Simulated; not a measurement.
# F6ReCd2, PBE with spin-orbit coupling: a self-consistent calculation at fixed positions

Program: an electronic-structure code (development build), plane waves with its own PAW datasets. The cell is a known structure type with other elements put in, at an estimated volume. It was generated, and needn't be a real material.

## Input

Lengths are in Å, energies in eV and positions fractional. Keys for the starting density, mixing and convergence are left out.

```yaml
crystal:
  lattice:
    - [5.288707, 0.0, 0.0]
    - [-2.644354, 4.580157, 0.0]
    - [0.0, 0.0, 4.317369]
  atoms:
    - { symbol: F, position: [0.15, 0.85, 0.24] }
    - { symbol: F, position: [0.15, 0.3, 0.24] }
    - { symbol: F, position: [0.7, 0.85, 0.24] }
    - { symbol: F, position: [0.85, 0.15, 0.76] }
    - { symbol: F, position: [0.3, 0.15, 0.76] }
    - { symbol: F, position: [0.85, 0.7, 0.76] }
    - { symbol: Re, position: [0.0, 0.0, 0.0] }
    - { symbol: Cd, position: [0.6667, 0.3333, 0.7] }
    - { symbol: Cd, position: [0.3333, 0.6667, 0.3] }
kpoints:
  mp_grid: { grid: [4, 4, 4], shift: [0.0, 0.0, 0.5] }
magnetization:
  noncollinear: true
  spin_orbit: true
scf:
  occupations: { method: gaussian, width: 0.0655 }
hamiltonian:
  pseudopotentials: { kind: paw_fr }
  xc: pbe
basis:
  ecutwfc: 420
```

## Result

- Free energy: -32232.1351 eV per cell, -3581.3483 eV per atom (its zero depends on the PAW datasets)
- Energy extrapolated to zero smearing: -32232.1266 eV per cell
- Valence electrons: 97
- k-points at the start of the run: 20
- Spin: spinor wavefunctions, with every site's spin moment under 0.01 μB

Electrons near each atom are the smooth valence density's integral over a sphere (radii in Å: F 0.96, Re 1.40, Cd 1.40). The spheres may overlap, only waves up to 11 Å⁻¹ are summed, and the values aren't ionic charges.

| Atom | Electrons |
|---|---|
| F 1 | 7.18 |
| F 2 | 7.19 |
| F 3 | 7.19 |
| F 4 | 7.18 |
| F 5 | 7.19 |
| F 6 | 7.19 |
| Re 7 | 17.81 |
| Cd 8 | 21.18 |
| Cd 9 | 21.18 |

Long-wave Fourier components of the smooth valence density, as its integral over the cell times exp(-iG·r), in electrons:

| h k l | d, Å | Re | Im |
|---|---|---|---|
| 0 1 0 | 4.580 | 5.54 | 0.00 |
| 1 0 0 | 4.580 | 5.54 | 0.00 |
| 1 -1 0 | 4.580 | 5.52 | 0.00 |
| 0 0 1 | 4.317 | 3.04 | 0.00 |
| 0 1 1 | 3.142 | 43.7 | 0.00 |
| 0 1 -1 | 3.142 | -16.6 | 0.00 |
| 1 0 1 | 3.142 | -16.6 | 0.00 |
| 1 0 -1 | 3.142 | 43.7 | 0.00 |
| 1 -1 1 | 3.142 | 43.7 | 0.00 |
| 1 -1 -1 | 3.142 | -16.5 | 0.00 |
| 1 1 0 | 2.644 | 22.7 | 0.00 |
| 2 -1 0 | 2.644 | 22.7 | 0.00 |
| 1 -2 0 | 2.644 | 22.7 | 0.00 |
| 0 2 0 | 2.290 | -17.9 | 0.00 |

A later search on this cell and these settings reached a state 50 meV per atom lower, so the state above isn't the ground state.
